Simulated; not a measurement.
# SnPd2Ga, PBE: a self-consistent calculation at fixed positions

Program: an electronic-structure code (development build), plane waves with its own PAW datasets. The cell is a known structure type with other elements put in, then strained and with its atoms displaced. It was generated, and needn't be a real material.

## Input

Lengths are in Å, energies in eV and positions fractional. Keys for the starting density, mixing and convergence are left out.

```yaml
crystal:
  lattice:
    - [0.002846, 3.293334, 3.252252]
    - [3.255989, 0.015176, 3.239923]
    - [3.242822, 3.267838, 0.028343]
  atoms:
    - { symbol: Sn, position: [0.084082, 0.052069, 0.91675] }
    - { symbol: Pd, position: [0.135356, 0.344766, 0.366191] }
    - { symbol: Pd, position: [0.774632, 0.831442, 0.697289] }
    - { symbol: Ga, position: [0.479006, 0.438635, 0.563419] }
kpoints:
  mp_grid: { grid: [5, 5, 5], shift: [0.0, 0.5, 0.5] }
magnetization:
  spin_polarized: false
scf:
  occupations: { method: fermi_dirac }
  lower_state_search: "off"
hamiltonian:
  pseudopotentials: { kind: paw }
  xc: pbe
basis:
  ecutwfc: 420
```

## Result

- Free energy: -23751.6200 eV per cell, -5937.9050 eV per atom (its zero depends on the PAW datasets)
- Energy extrapolated to zero smearing: -23751.5953 eV per cell
- Valence electrons: 63
- k-points at the start of the run: 63
- Spin: not polarised

Electrons near each atom are the smooth valence density's integral over a sphere (radii in Å: Sn 1.40, Pd 1.40, Ga 1.40). The spheres may overlap, only waves up to 11 Å⁻¹ are summed, and the values aren't ionic charges.

| Atom | Electrons |
|---|---|
| Sn 1 | 12.81 |
| Pd 2 | 17.81 |
| Pd 3 | 17.50 |
| Ga 4 | 12.26 |

Long-wave Fourier components of the smooth valence density, as its integral over the cell times exp(-iG·r), in electrons:

| h k l | d, Å | Re | Im |
|---|---|---|---|
| 1 1 1 | 3.772 | 2.36 | -6.02 |
| 1 0 0 | 3.767 | 9.33 | -2.96 |
| 0 1 0 | 3.748 | -1.16 | -6.30 |
| 0 0 1 | 3.728 | -14.4 | 11.4 |
| 1 0 1 | 3.273 | -6.84 | -4.59 |
| 0 1 1 | 3.248 | 2.84 | 15.9 |
| 1 1 0 | 3.232 | -8.11 | 4.21 |
| 2 1 1 | 2.314 | 28.4 | -6.04 |
| 1 -1 0 | 2.309 | 24.2 | 8.68 |
| 1 1 2 | 2.302 | 24.4 | -9.71 |
| 1 2 1 | 2.297 | 20.7 | -15.1 |
| 0 1 -1 | 2.285 | 24.1 | -4.56 |
| 1 0 -1 | 2.285 | 18.4 | 3.21 |
| 2 0 1 | 1.978 | -6.84 | -3.39 |

This state isn't known to be the ground state.
